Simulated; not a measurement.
# Sb4Ni4Sm2, PBE: a self-consistent calculation at fixed positions

Program: an electronic-structure code (development build), plane waves with its own PAW datasets. The cell is disordered. It was generated, and needn't be a real material.

## Input

Lengths are in Å, energies in eV and positions fractional. Keys for the starting density, mixing and convergence are left out.

```yaml
crystal:
  lattice:
    - [5.151261, 0.085253, -0.002167]
    - [-0.369142, 6.860718, -0.352655]
    - [-0.362317, 0.342144, 5.383874]
  atoms:
    - { symbol: Sb, position: [0.928542, 0.903773, 0.868055] }
    - { symbol: Sb, position: [0.592691, 0.568643, 0.371918] }
    - { symbol: Sb, position: [0.030537, 0.604572, 0.158717] }
    - { symbol: Sb, position: [0.240605, 0.552694, 0.741549] }
    - { symbol: Ni, position: [0.520005, 0.859666, 0.093666] }
    - { symbol: Ni, position: [0.244294, 0.180289, 0.982996] }
    - { symbol: Ni, position: [0.227317, 0.317812, 0.390356] }
    - { symbol: Ni, position: [0.833604, 0.122207, 0.294094] }
    - { symbol: Sm, position: [0.397765, 0.950916, 0.583755] }
    - { symbol: Sm, position: [0.748615, 0.328293, 0.811201] }
kpoints:
  mp_grid: { grid: [4, 3, 4], shift: [0.5, 0.5, 0.0] }
magnetization:
  spin_polarized: false
scf:
  occupations: { method: fermi_dirac }
  lower_state_search: "off"
hamiltonian:
  pseudopotentials: { kind: paw }
  xc: pbe
basis:
  ecutwfc: 420
```

## Result

- Free energy: -65775.0125 eV per cell, -6577.5013 eV per atom (its zero depends on the PAW datasets)
- Energy extrapolated to zero smearing: -65774.2473 eV per cell
- Valence electrons: 164
- k-points at the start of the run: 24
- Spin: not polarised

Electrons near each atom are the smooth valence density's integral over a sphere (radii in Å: Sb 1.40, Ni 1.38, Sm 1.40). The spheres may overlap, only waves up to 11 Å⁻¹ are summed, and the values aren't ionic charges.

| Atom | Electrons |
|---|---|
| Sb 1 | 13.39 |
| Sb 2 | 13.44 |
| Sb 3 | 13.50 |
| Sb 4 | 13.47 |
| Ni 5 | 17.69 |
| Ni 6 | 17.60 |
| Ni 7 | 17.82 |
| Ni 8 | 17.38 |
| Sm 9 | 13.86 |
| Sm 10 | 13.90 |

Long-wave Fourier components of the smooth valence density, as its integral over the cell times exp(-iG·r), in electrons:

| h k l | d, Å | Re | Im |
|---|---|---|---|
| 0 1 0 | 6.874 | 5.66 | -12.0 |
| 0 0 1 | 5.394 | 12.3 | -13.0 |
| 1 0 0 | 5.137 | -1.76 | -13.7 |
| 0 1 1 | 4.271 | 11.5 | 7.64 |
| 0 1 -1 | 4.217 | 17.3 | 7.68 |
| 1 -1 0 | 4.188 | 2.56 | 23.2 |
| 1 1 0 | 4.045 | -14.5 | -4.29 |
| 1 0 -1 | 3.849 | 1.13 | 1.86 |
| 1 0 1 | 3.604 | 17.7 | 3.02 |
| 0 2 0 | 3.437 | 1.66 | -0.44 |
| 1 -1 -1 | 3.412 | -20.7 | 0.30 |
| 1 1 -1 | 3.307 | -4.82 | -11.7 |
| 1 -1 1 | 3.214 | 17.0 | -14.0 |
| 1 1 1 | 3.170 | -15.8 | 12.9 |

This state isn't known to be the ground state.
